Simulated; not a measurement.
# GaS8K2, a composed functional: a self-consistent calculation at fixed positions

Program: an electronic-structure code (development build), plane waves with its own PAW datasets. The cell is a known structure type with other elements put in, then strained and with its atoms displaced. It was generated, and needn't be a real material.

## Input

Lengths are in Å, energies in eV and positions fractional. Keys for the starting density, mixing and convergence are left out.

```yaml
crystal:
  lattice:
    - [3.241662, 5.730049, 0.04671]
    - [-3.353759, 5.794768, 0.056911]
    - [-0.01094, 0.064163, 7.241982]
  atoms:
    - { symbol: Ga, position: [0.001076, 0.008746, 0.032814] }
    - { symbol: S, position: [0.335195, 0.331436, 0.035468] }
    - { symbol: S, position: [0.662453, 0.680332, 0.939553] }
    - { symbol: S, position: [0.106651, 0.210221, 0.216195] }
    - { symbol: S, position: [0.648791, 0.122264, 0.240035] }
    - { symbol: S, position: [0.207296, 0.678499, 0.219411] }
    - { symbol: S, position: [0.867291, 0.800538, 0.763019] }
    - { symbol: S, position: [0.336023, 0.881398, 0.760466] }
    - { symbol: S, position: [0.756442, 0.361744, 0.774714] }
    - { symbol: K, position: [0.330715, 0.348717, 0.605874] }
    - { symbol: K, position: [0.653253, 0.674149, 0.399201] }
kpoints:
  mp_grid: { grid: [3, 3, 3], shift: [0.0, 0.0, 0.0] }
magnetization:
  spin_polarized: false
scf:
  occupations: { method: fermi_dirac }
  lower_state_search: "off"
hamiltonian:
  pseudopotentials: { kind: paw }
  xc: { exchange: { rpw86: 0.89, b88: 0.11 }, correlation: pbesol }
basis:
  ecutwfc: 420
```

## Result

- Free energy: -14276.7736 eV per cell, -1297.8885 eV per atom (its zero depends on the PAW datasets)
- Energy extrapolated to zero smearing: -14276.7013 eV per cell
- Valence electrons: 79
- k-points at the start of the run: 14
- Spin: not polarised

Electrons near each atom are the smooth valence density's integral over a sphere (radii in Å: Ga 1.40, S 1.32, K 1.40). The spheres may overlap, only waves up to 11 Å⁻¹ are summed, and the values aren't ionic charges.

| Atom | Electrons |
|---|---|
| Ga 1 | 12.00 |
| S 2 | 5.06 |
| S 3 | 5.18 |
| S 4 | 5.21 |
| S 5 | 5.17 |
| S 6 | 5.18 |
| S 7 | 5.16 |
| S 8 | 5.17 |
| S 9 | 5.17 |
| K 10 | 7.84 |
| K 11 | 7.84 |

Long-wave Fourier components of the smooth valence density, as its integral over the cell times exp(-iG·r), in electrons:

| h k l | d, Å | Re | Im |
|---|---|---|---|
| 0 0 1 | 7.241 | 12.9 | -1.36 |
| 0 1 0 | 5.772 | 4.00 | 0.56 |
| 1 1 0 | 5.761 | 4.38 | -0.62 |
| 1 0 0 | 5.676 | 1.98 | -0.08 |
| 1 1 1 | 4.548 | 12.9 | -3.39 |
| 0 1 1 | 4.539 | 10.4 | -5.01 |
| 0 1 -1 | 4.489 | 14.5 | 2.01 |
| 1 0 1 | 4.481 | 11.2 | -3.86 |
| 1 1 -1 | 4.470 | 11.0 | 1.95 |
| 1 0 -1 | 4.453 | 14.9 | 2.67 |
| 0 0 2 | 3.620 | -2.35 | -4.28 |
| 1 2 0 | 3.347 | 18.8 | -1.66 |
| 1 -1 0 | 3.297 | 19.6 | 0.92 |
| 2 1 0 | 3.291 | 19.3 | -1.25 |

This state isn't known to be the ground state.
